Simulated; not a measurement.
# S16Tl8Au4P4, r2SCAN: a self-consistent calculation at fixed positions

Program: an electronic-structure code (development build), plane waves with its own PAW datasets. The cell is strained, with displaced atoms. It was generated, and needn't be a real material. It carries a charge of -1 e.

## Input

Lengths are in Å, energies in eV and positions fractional. Keys for the starting density, mixing and convergence are left out.

```yaml
crystal:
  lattice:
    - [7.077353, -0.000616, -9.174141]
    - [-0.000272, 6.670827, 0.000239]
    - [5.844204, 9.0e-05, 9.173092]
  atoms:
    - { symbol: S, position: [0.328674, 0.488862, 0.558781] }
    - { symbol: S, position: [0.826433, 0.485795, 0.056082] }
    - { symbol: S, position: [0.173522, 0.99182, 0.941943] }
    - { symbol: S, position: [0.674276, 0.990238, 0.444315] }
    - { symbol: S, position: [0.176971, 0.509424, 0.93988] }
    - { symbol: S, position: [0.669598, 0.511457, 0.443842] }
    - { symbol: S, position: [0.324285, 0.00469, 0.556224] }
    - { symbol: S, position: [0.823731, 0.006349, 0.058547] }
    - { symbol: Tl, position: [0.134344, 0.242012, 0.284384] }
    - { symbol: Tl, position: [0.634712, 0.250726, 0.787212] }
    - { symbol: Tl, position: [0.365146, 0.74779, 0.210916] }
    - { symbol: Tl, position: [0.865481, 0.748072, 0.712231] }
    - { symbol: S, position: [0.397177, 0.260474, 0.909181] }
    - { symbol: S, position: [0.894207, 0.251622, 0.410758] }
    - { symbol: S, position: [0.103849, 0.752897, 0.598011] }
    - { symbol: S, position: [0.601996, 0.748723, 0.091951] }
    - { symbol: Au, position: [0.000711, 0.502467, 0.998869] }
    - { symbol: Au, position: [0.498682, 0.500574, 0.501095] }
    - { symbol: Au, position: [0.000704, 0.003998, 0.001397] }
    - { symbol: Au, position: [0.501982, 0.999383, 0.501737] }
    - { symbol: P, position: [0.27999, 0.250895, 0.008089] }
    - { symbol: P, position: [0.777807, 0.247119, 0.50668] }
    - { symbol: P, position: [0.224084, 0.752076, 0.491614] }
    - { symbol: P, position: [0.730919, 0.753864, 0.997049] }
    - { symbol: Tl, position: [0.123104, 0.249162, 0.66027] }
    - { symbol: Tl, position: [0.626861, 0.248767, 0.166003] }
    - { symbol: Tl, position: [0.378878, 0.749627, 0.839045] }
    - { symbol: Tl, position: [0.875789, 0.746623, 0.334306] }
    - { symbol: S, position: [0.362527, 0.255484, 0.204453] }
    - { symbol: S, position: [0.861674, 0.250973, 0.706453] }
    - { symbol: S, position: [0.142382, 0.75236, 0.297036] }
    - { symbol: S, position: [0.640859, 0.742262, 0.796723] }
kpoints:
  mp_grid: { grid: [2, 3, 2], shift: [0.5, 0.0, 0.0] }
magnetization:
  spin_polarized: false
scf:
  occupations: { method: fermi_dirac }
  lower_state_search: "off"
hamiltonian:
  pseudopotentials: { kind: paw }
  xc: r2scan
total_charge: -1
basis:
  ecutwfc: 500
```

## Result

- Free energy: -161858.1971 eV per cell, -5058.0687 eV per atom (its zero depends on the PAW datasets)
- Energy extrapolated to zero smearing: -161858.1542 eV per cell
- Valence electrons: 297
- k-points at the start of the run: 6
- Spin: not polarised

Electrons near each atom are the smooth valence density's integral over a sphere (radii in Å: S 1.32, Tl 1.40, Au 1.40, P 1.39). The spheres may overlap, only waves up to 11 Å⁻¹ are summed, and the values aren't ionic charges.

| Atom | Electrons |
|---|---|
| S 1 | 5.54 |
| S 2 | 5.53 |
| S 3 | 5.51 |
| S 4 | 5.57 |
| S 5 | 5.51 |
| S 6 | 5.52 |
| S 7 | 5.58 |
| S 8 | 5.62 |
| Tl 9 | 11.15 |
| Tl 10 | 11.15 |
| Tl 11 | 11.15 |
| Tl 12 | 11.15 |
| S 13 | 5.49 |
| S 14 | 5.53 |
| S 15 | 5.39 |
| S 16 | 5.40 |
| Au 17 | 17.93 |
| Au 18 | 18.02 |
| Au 19 | 17.94 |
| Au 20 | 17.95 |
| P 21 | 5.60 |
| P 22 | 5.58 |
| P 23 | 5.55 |
| P 24 | 5.56 |
| Tl 25 | 11.16 |
| Tl 26 | 11.16 |
| Tl 27 | 11.17 |
| Tl 28 | 11.16 |
| S 29 | 5.45 |
| S 30 | 5.42 |
| S 31 | 5.48 |
| S 32 | 5.41 |

Long-wave Fourier components of the smooth valence density, as the integral over the cell of the density times exp(-iG·r), in electrons:

| h k l | d, Å | Re | Im |
|---|---|---|---|
| 1 0 0 | 10.898 | -0.28 | 0.28 |
| 0 0 1 | 10.230 | 0.31 | 0.17 |
| 1 0 -1 | 9.174 | 46.1 | -0.22 |
| 0 1 0 | 6.671 | -0.43 | 0.10 |
| 1 0 1 | 6.446 | 40.6 | -0.37 |
| 1 -1 0 | 5.690 | 0.83 | 0.49 |
| 1 1 0 | 5.689 | 1.34 | -0.56 |
| 2 0 -1 | 5.675 | -0.25 | -0.30 |
| 0 1 -1 | 5.588 | -0.44 | 1.04 |
| 0 1 1 | 5.588 | -0.68 | -0.94 |
| 2 0 0 | 5.449 | 27.1 | 0.07 |
| 1 -1 -1 | 5.395 | 5.07 | 0.67 |
| 1 1 -1 | 5.395 | -4.77 | 0.68 |
| 1 0 -2 | 5.387 | -0.43 | -0.27 |

This state isn't known to be the ground state.
